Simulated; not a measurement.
# Ca7O2Tl3, r2SCAN: a self-consistent calculation at fixed positions

Program: an electronic-structure code (development build), plane waves with its own PAW datasets. The cell is a known structure type with other elements put in, at an estimated volume. It was generated, and needn't be a real material.

## Input

Lengths are in Å, energies in eV and positions fractional. Keys for the starting density, mixing and convergence are left out.

```yaml
crystal:
  lattice:
    - [4.863924, 0.0, 0.0]
    - [2.431962, -12.289002, 0.0]
    - [0.0, 0.0, -4.844072]
  atoms:
    - { symbol: Ca, position: [0.0, 0.0, 0.0] }
    - { symbol: O, position: [0.1027, 0.7946, 0.0] }
    - { symbol: O, position: [0.8973, 0.2054, 0.0] }
    - { symbol: Ca, position: [0.40004, 0.19992, 0.0] }
    - { symbol: Ca, position: [0.59996, 0.80008, 0.0] }
    - { symbol: Ca, position: [0.1982, 0.6036, 0.0] }
    - { symbol: Ca, position: [0.8018, 0.3964, 0.0] }
    - { symbol: Tl, position: [0.29317, 0.41366, 0.5] }
    - { symbol: Tl, position: [0.70683, 0.58634, 0.5] }
    - { symbol: Tl, position: [0.5, 0.0, 0.5] }
    - { symbol: Ca, position: [0.0998, 0.8004, 0.5] }
    - { symbol: Ca, position: [0.9002, 0.1996, 0.5] }
kpoints:
  mp_grid: { grid: [4, 2, 4], shift: [0.0, 0.5, 0.0] }
magnetization:
  spin_polarized: false
scf:
  occupations: { method: fermi_dirac, width: 0.0477 }
  lower_state_search: "off"
hamiltonian:
  pseudopotentials: { kind: paw }
  xc: r2scan
basis:
  ecutwfc: 500
```

## Result

- Free energy: -48275.8064 eV per cell, -4022.9839 eV per atom (its zero depends on the PAW datasets)
- Energy extrapolated to zero smearing: -48275.7927 eV per cell
- Valence electrons: 121
- k-points at the start of the run: 12
- Spin: not polarised

Electrons near each atom are the smooth valence density's integral over a sphere (radii in Å: Ca 1.40, O 0.95, Tl 1.40). The spheres may overlap, only waves up to 11 Å⁻¹ are summed, and the values aren't ionic charges.

| Atom | Electrons |
|---|---|
| Ca 1 | 8.44 |
| O 2 | 5.68 |
| O 3 | 5.68 |
| Ca 4 | 8.46 |
| Ca 5 | 8.46 |
| Ca 6 | 8.46 |
| Ca 7 | 8.46 |
| Tl 8 | 11.38 |
| Tl 9 | 11.38 |
| Tl 10 | 11.42 |
| Ca 11 | 8.46 |
| Ca 12 | 8.46 |

Long-wave Fourier components of the smooth valence density, as its integral over the cell times exp(-iG·r), in electrons:

| h k l | d, Å | Re | Im |
|---|---|---|---|
| 0 1 0 | 12.289 | 0.59 | 0.00 |
| 0 2 0 | 6.144 | -2.13 | 0.00 |
| 0 0 1 | 4.844 | 3.44 | 0.00 |
| 1 0 0 | 4.771 | 5.47 | 0.00 |
| 1 1 0 | 4.771 | 5.47 | 0.00 |
| 0 1 1 | 4.507 | 5.34 | 0.00 |
| 0 1 -1 | 4.507 | 5.34 | 0.00 |
| 1 2 0 | 4.182 | -3.99 | 0.00 |
| 1 -1 0 | 4.182 | -3.99 | 0.00 |
| 0 3 0 | 4.096 | -7.93 | 0.00 |
| 0 2 1 | 3.804 | -15.3 | 0.00 |
| 0 2 -1 | 3.804 | -15.3 | 0.00 |
| 1 3 0 | 3.457 | -15.0 | 0.00 |
| 1 -2 0 | 3.457 | -15.0 | 0.00 |

This state isn't known to be the ground state.
